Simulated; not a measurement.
# Ba4Ho4Zn2, a composed functional: a self-consistent calculation at fixed positions

Program: an electronic-structure code (development build), plane waves with its own PAW datasets. The cell is a known structure type with other elements put in, then strained and with its atoms displaced. It was generated, and needn't be a real material.

## Input

Lengths are in Å, energies in eV and positions fractional. Keys for the starting density, mixing and convergence are left out.

```yaml
crystal:
  lattice:
    - [0.022468, 0.04818, 6.766995]
    - [6.861192, -3.487869, 3.381459]
    - [6.803538, 3.418633, -3.336058]
  atoms:
    - { symbol: Ba, position: [0.27164, 0.077325, 0.657283] }
    - { symbol: Ba, position: [0.668817, 0.927879, 0.320603] }
    - { symbol: Ba, position: [0.221685, 0.642254, 0.098517] }
    - { symbol: Ba, position: [0.795556, 0.316254, 0.906834] }
    - { symbol: Ho, position: [0.276327, 0.829746, 0.388733] }
    - { symbol: Ho, position: [0.739761, 0.158778, 0.613146] }
    - { symbol: Ho, position: [0.192726, 0.403965, 0.81334] }
    - { symbol: Ho, position: [0.813571, 0.585835, 0.20209] }
    - { symbol: Zn, position: [0.257157, 0.509152, 0.512971] }
    - { symbol: Zn, position: [0.718245, 0.539716, 0.479057] }
kpoints:
  mp_grid: { grid: [4, 3, 3], shift: [0.0, 0.5, 0.5] }
magnetization:
  spin_polarized: false
scf:
  occupations: { method: fermi_dirac }
  lower_state_search: standard
hamiltonian:
  pseudopotentials: { kind: paw }
  xc: { exchange: r2scan, correlation: pbe }
basis:
  ecutwfc: 500
```

## Result

- Free energy: -75804.3088 eV per cell, -7580.4309 eV per atom (its zero depends on the PAW datasets)
- Energy extrapolated to zero smearing: -75803.5023 eV per cell
- Valence electrons: 148
- k-points at the start of the run: 19
- Spin: not polarised

Electrons near each atom are the smooth valence density's integral over a sphere (radii in Å: Ba 1.40, Ho 1.40, Zn 1.40). The spheres may overlap, only waves up to 11 Å⁻¹ are summed, and the values aren't ionic charges.

| Atom | Electrons |
|---|---|
| Ba 1 | 7.47 |
| Ba 2 | 7.50 |
| Ba 3 | 7.49 |
| Ba 4 | 7.51 |
| Ho 5 | 19.10 |
| Ho 6 | 18.97 |
| Ho 7 | 19.05 |
| Ho 8 | 19.05 |
| Zn 9 | 11.66 |
| Zn 10 | 11.75 |

Long-wave Fourier components of the smooth valence density, as its integral over the cell times exp(-iG·r), in electrons:

| h k l | d, Å | Re | Im |
|---|---|---|---|
| 0 1 1 | 6.832 | 37.1 | -2.76 |
| 0 1 0 | 6.223 | -28.2 | 1.80 |
| 0 0 1 | 6.172 | -32.4 | -1.73 |
| 1 1 0 | 6.080 | -0.01 | -1.83 |
| 1 0 -1 | 6.047 | 0.90 | -3.55 |
| 1 0 0 | 4.885 | 5.30 | -1.09 |
| 1 1 -1 | 4.815 | 2.65 | 0.33 |
| 1 -1 -1 | 3.978 | 40.2 | -2.67 |
| 1 1 1 | 3.969 | -40.6 | 4.66 |
| 1 2 0 | 3.958 | 42.9 | -1.80 |
| 1 0 -2 | 3.914 | -37.4 | -0.60 |
| 0 2 1 | 3.828 | -15.6 | 5.04 |
| 0 1 2 | 3.792 | -14.0 | -0.98 |
| 1 2 1 | 3.790 | -1.13 | -0.06 |

This state isn't known to be the ground state.
